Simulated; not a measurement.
# PdOs3N, a composed functional: a self-consistent calculation at fixed positions

Program: an electronic-structure code (development build), plane waves with its own PAW datasets. The cell is a known structure type with other elements put in, then strained and with its atoms displaced. It was generated, and needn't be a real material.

## Input

Lengths are in Å, energies in eV and positions fractional. Keys for the starting density, mixing and convergence are left out.

```yaml
crystal:
  lattice:
    - [3.792791, -0.040491, -0.015607]
    - [-0.040491, 3.918624, -0.046137]
    - [-0.015607, -0.046137, 3.883706]
  atoms:
    - { symbol: Pd, position: [0.006251, 0.016192, 0.017263] }
    - { symbol: Os, position: [0.995592, 0.515976, 0.460515] }
    - { symbol: Os, position: [0.513408, 0.008839, 0.504819] }
    - { symbol: Os, position: [0.501154, 0.52974, 0.987697] }
    - { symbol: "N", position: [0.479718, 0.488067, 0.511211] }
kpoints:
  mp_grid: { grid: [5, 5, 5], shift: [0.0, 0.0, 0.0] }
magnetization:
  spin_polarized: false
scf:
  occupations: { method: fermi_dirac, width: 0.0453 }
  lower_state_search: "off"
hamiltonian:
  pseudopotentials: { kind: paw }
  xc: { exchange: r2scan, correlation: pbe }
basis:
  ecutwfc: 500
```

## Result

- Free energy: -41552.4235 eV per cell, -8310.4847 eV per atom (its zero depends on the PAW datasets)
- Energy extrapolated to zero smearing: -41552.4076 eV per cell
- Valence electrons: 71
- k-points at the start of the run: 63
- Spin: not polarised

Electrons near each atom are the smooth valence density's integral over a sphere (radii in Å: Pd 1.40, Os 1.40, N 1.02). The spheres may overlap, only waves up to 11 Å⁻¹ are summed, and the values aren't ionic charges.

| Atom | Electrons |
|---|---|
| Pd 1 | 17.82 |
| Os 2 | 15.78 |
| Os 3 | 15.60 |
| Os 4 | 15.66 |
| N 5 | 5.90 |

Long-wave Fourier components of the smooth valence density, as its integral over the cell times exp(-iG·r), in electrons:

| h k l | d, Å | Re | Im |
|---|---|---|---|
| 0 1 0 | 3.917 | -1.11 | 0.92 |
| 0 0 1 | 3.883 | -1.03 | -2.77 |
| 1 0 0 | 3.792 | -1.16 | 0.31 |
| 0 1 -1 | 2.791 | 5.34 | 0.09 |
| 1 -1 0 | 2.754 | 5.46 | 1.50 |
| 0 1 1 | 2.725 | 5.27 | 0.59 |
| 1 0 -1 | 2.724 | 5.66 | 3.43 |
| 1 0 1 | 2.701 | 5.65 | -5.13 |
| 1 1 0 | 2.696 | 5.27 | -0.71 |
| 1 -1 1 | 2.257 | 24.5 | 3.22 |
| 1 1 -1 | 2.238 | 24.3 | -5.32 |
| 1 -1 -1 | 2.235 | 24.6 | 1.05 |
| 1 1 1 | 2.192 | 23.5 | -3.08 |
| 0 2 0 | 1.959 | 23.4 | -4.45 |

This state isn't known to be the ground state.
